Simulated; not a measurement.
# SrGaHSi5Re4La2, a composed functional: a self-consistent calculation at fixed positions

Program: an electronic-structure code (development build), plane waves with its own PAW datasets. The cell is a stack of two films. It was generated, and needn't be a real material.

## Input

Lengths are in Å, energies in eV and positions fractional. Keys for the starting density, mixing and convergence are left out.

```yaml
crystal:
  lattice:
    - [4.353177, -0.034573, 0.002668]
    - [0.037556, -4.47922, -0.054862]
    - [0.008753, 0.165676, 13.910248]
  atoms:
    - { symbol: Sr, position: [0.464738, 0.258448, 0.047084] }
    - { symbol: Ga, position: [0.462882, 0.803319, 0.241446] }
    - { symbol: H, position: [0.463717, 0.15117, 0.238687] }
    - { symbol: Si, position: [0.96091, 0.70759, 0.141217] }
    - { symbol: Si, position: [0.117592, 0.104087, 0.937804] }
    - { symbol: Si, position: [0.115914, 0.597822, 0.545054] }
    - { symbol: Re, position: [0.123042, 0.098402, 0.449269] }
    - { symbol: Re, position: [0.618433, 0.10042, 0.34558] }
    - { symbol: Re, position: [0.608206, 0.594574, 0.45221] }
    - { symbol: Re, position: [0.108948, 0.606438, 0.349183] }
    - { symbol: La, position: [0.621014, 0.59932, 0.858948] }
    - { symbol: La, position: [0.617862, 0.101159, 0.62644] }
    - { symbol: Si, position: [0.110605, 0.107342, 0.792066] }
    - { symbol: Si, position: [0.116634, 0.597245, 0.696249] }
kpoints:
  mp_grid: { grid: [4, 4, 2], shift: [0.5, 0.0, 0.5] }
magnetization:
  spin_polarized: false
scf:
  occupations: { method: fermi_dirac, width: 0.0292 }
  lower_state_search: "off"
hamiltonian:
  pseudopotentials: { kind: paw }
  xc: { exchange: { pbe: 0.74, slater: 0.26 }, correlation: pbesol }
basis:
  ecutwfc: 420
```

## Result

- Free energy: -65989.9868 eV per cell, -4713.5705 eV per atom (its zero depends on the PAW datasets)
- Energy extrapolated to zero smearing: -65989.9754 eV per cell
- Valence electrons: 126
- k-points at the start of the run: 16
- Spin: not polarised

Electrons near each atom are the smooth valence density's integral over a sphere (radii in Å: Sr 1.40, Ga 1.40, H 0.66, Si 1.40, Re 1.40, La 1.40). The spheres may overlap, only waves up to 11 Å⁻¹ are summed, and the values aren't ionic charges.

| Atom | Electrons |
|---|---|
| Sr 1 | 8.36 |
| Ga 2 | 13.17 |
| H 3 | 0.80 |
| Si 4 | 3.01 |
| Si 5 | 3.87 |
| Si 6 | 3.99 |
| Re 7 | 13.81 |
| Re 8 | 14.18 |
| Re 9 | 13.83 |
| Re 10 | 13.82 |
| La 11 | 8.26 |
| La 12 | 8.26 |
| Si 13 | 3.63 |
| Si 14 | 3.58 |

Long-wave Fourier components of the smooth valence density, as its integral over the cell times exp(-iG·r), in electrons:

| h k l | d, Å | Re | Im |
|---|---|---|---|
| 0 0 1 | 13.907 | -33.3 | -26.9 |
| 0 0 2 | 6.954 | 3.87 | 31.2 |
| 0 0 3 | 4.636 | 7.31 | -10.1 |
| 0 1 0 | 4.478 | 3.11 | 4.73 |
| 1 0 0 | 4.353 | -18.5 | -0.92 |
| 0 1 -1 | 4.293 | -11.9 | 1.26 |
| 0 1 1 | 4.233 | 6.41 | -6.87 |
| 1 0 1 | 4.156 | -9.79 | 7.52 |
| 1 0 -1 | 4.152 | 0.65 | -9.21 |
| 0 1 -2 | 3.807 | 0.62 | -9.60 |
| 0 1 2 | 3.724 | -8.57 | -19.0 |
| 1 0 2 | 3.692 | 5.70 | 2.83 |
| 1 0 -2 | 3.687 | 5.90 | -3.58 |
| 0 0 4 | 3.477 | -5.39 | 2.10 |

This state isn't known to be the ground state.
